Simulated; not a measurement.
# ISr2N, PBE: a self-consistent calculation at fixed positions

Program: an electronic-structure code (development build), plane waves with its own PAW datasets. The cell is disordered. It was generated, and needn't be a real material.

## Input

Lengths are in Å, energies in eV and positions fractional. Keys for the starting density, mixing and convergence are left out.

```yaml
crystal:
  lattice:
    - [5.181969, 0.030037, -0.162214]
    - [0.255129, 5.27813, 0.401364]
    - [-0.08201, 0.680492, 4.534428]
  atoms:
    - { symbol: I, position: [0.997996, 0.848499, 0.868473] }
    - { symbol: Sr, position: [0.482754, 0.754392, 0.48051] }
    - { symbol: Sr, position: [0.886519, 0.281136, 0.246026] }
    - { symbol: "N", position: [0.368073, 0.244497, 0.563217] }
kpoints:
  mp_grid: { grid: [4, 4, 4], shift: [0.5, 0.5, 0.0] }
magnetization:
  spin_polarized: false
scf:
  occupations: { method: fermi_dirac }
  lower_state_search: "off"
hamiltonian:
  pseudopotentials: { kind: paw }
  xc: pbe
basis:
  ecutwfc: 420
```

## Result

- Free energy: -14986.4400 eV per cell, -3746.6100 eV per atom (its zero depends on the PAW datasets)
- Energy extrapolated to zero smearing: -14986.4298 eV per cell
- Valence electrons: 42
- k-points at the start of the run: 32
- Spin: not polarised

Electrons near each atom are the smooth valence density's integral over a sphere (radii in Å: I 1.40, Sr 1.40, N 1.02). The spheres may overlap, only waves up to 11 Å⁻¹ are summed, and the values aren't ionic charges.

| Atom | Electrons |
|---|---|
| I 1 | 15.18 |
| Sr 2 | 8.05 |
| Sr 3 | 8.03 |
| N 4 | 4.44 |

Long-wave Fourier components of the smooth valence density, as its integral over the cell times exp(-iG·r), in electrons:

| h k l | d, Å | Re | Im |
|---|---|---|---|
| 1 0 0 | 5.168 | 8.98 | 0.57 |
| 0 1 0 | 5.157 | 7.01 | 6.66 |
| 0 0 1 | 4.463 | -1.66 | 4.02 |
| 0 1 1 | 3.828 | -6.32 | 10.9 |
| 1 1 0 | 3.773 | 6.98 | 1.87 |
| 1 -1 0 | 3.539 | 4.58 | -3.27 |
| 1 0 -1 | 3.485 | 11.3 | -0.43 |
| 1 0 1 | 3.280 | 19.1 | 7.09 |
| 1 -1 -1 | 3.083 | -8.19 | -17.3 |
| 1 1 1 | 3.069 | -5.78 | 9.12 |
| 0 1 -1 | 3.052 | 12.7 | -1.26 |
| 1 1 -1 | 2.725 | 15.9 | 6.48 |
| 2 0 0 | 2.584 | 12.8 | 7.71 |
| 0 2 0 | 2.579 | -13.0 | 9.73 |

This state isn't known to be the ground state.
